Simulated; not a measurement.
# Er3In3Rh3B, a composed functional: a self-consistent calculation at fixed positions

Program: an electronic-structure code (development build), plane waves with its own PAW datasets. The cell is a crystal's, with a point defect. It was generated, and needn't be a real material.

## Input

Lengths are in Å, energies in eV and positions fractional. Keys for the starting density, mixing and convergence are left out.

```yaml
crystal:
  lattice:
    - [7.469686, 0.033272, 0.026096]
    - [-3.706029, 6.372023, -0.116992]
    - [0.013424, -0.061742, 3.892886]
  atoms:
    - { symbol: Er, position: [0.602237, 0.996502, 0.507045] }
    - { symbol: Er, position: [0.400626, 0.410464, 0.506591] }
    - { symbol: Er, position: [0.99784, 0.593522, 0.50046] }
    - { symbol: In, position: [0.25085, 0.992224, 0.999237] }
    - { symbol: In, position: [0.746494, 0.741204, 0.011455] }
    - { symbol: In, position: [0.004776, 0.264543, 0.004666] }
    - { symbol: Rh, position: [0.3411, 0.669972, 0.984025] }
    - { symbol: Rh, position: [0.676654, 0.338963, 0.017007] }
    - { symbol: Rh, position: [0.992221, 0.995505, 0.500095] }
    - { symbol: B, position: [0.055165, 0.283152, 0.508412] }
kpoints:
  mp_grid: { grid: [3, 3, 5], shift: [0.5, 0.0, 0.5] }
magnetization:
  spin_polarized: false
scf:
  occupations: { method: gaussian, width: 0.0253 }
  lower_state_search: standard
hamiltonian:
  pseudopotentials: { kind: paw }
  xc: { exchange: r2scan, correlation: pbe }
basis:
  ecutwfc: 500
```

## Result

- Free energy: -72521.4196 eV per cell, -7252.1420 eV per atom (its zero depends on the PAW datasets)
- Energy extrapolated to zero smearing: -72521.4034 eV per cell
- Valence electrons: 159
- k-points at the start of the run: 23
- Spin: not polarised

Electrons near each atom are the smooth valence density's integral over a sphere (radii in Å: Er 1.40, In 1.40, Rh 1.40, B 1.15). The spheres may overlap, only waves up to 11 Å⁻¹ are summed, and the values aren't ionic charges.

| Atom | Electrons |
|---|---|
| Er 1 | 20.01 |
| Er 2 | 20.13 |
| Er 3 | 20.07 |
| In 4 | 11.61 |
| In 5 | 11.70 |
| In 6 | 12.20 |
| Rh 7 | 16.35 |
| Rh 8 | 16.33 |
| Rh 9 | 16.74 |
| B 10 | 3.56 |

Long-wave Fourier components of the smooth valence density, as its integral over the cell times exp(-iG·r), in electrons:

| h k l | d, Å | Re | Im |
|---|---|---|---|
| 1 0 0 | 6.473 | 1.53 | 0.92 |
| 1 -1 0 | 6.422 | -1.75 | 5.12 |
| 0 1 0 | 6.386 | -4.51 | -0.20 |
| 0 0 1 | 3.891 | -11.9 | 0.63 |
| 2 -1 0 | 3.735 | 7.58 | -16.9 |
| 1 1 0 | 3.713 | 5.92 | 12.4 |
| 1 -2 0 | 3.684 | 4.29 | 14.0 |
| 0 1 -1 | 3.372 | -4.23 | 1.22 |
| 1 -1 1 | 3.361 | -9.24 | -4.13 |
| 1 0 -1 | 3.350 | -10.2 | 1.26 |
| 1 0 1 | 3.320 | -4.64 | -1.25 |
| 1 -1 -1 | 3.296 | -4.40 | -3.26 |
| 0 1 1 | 3.276 | -6.80 | 1.74 |
| 2 0 0 | 3.237 | 17.2 | 0.86 |

This state isn't known to be the ground state.
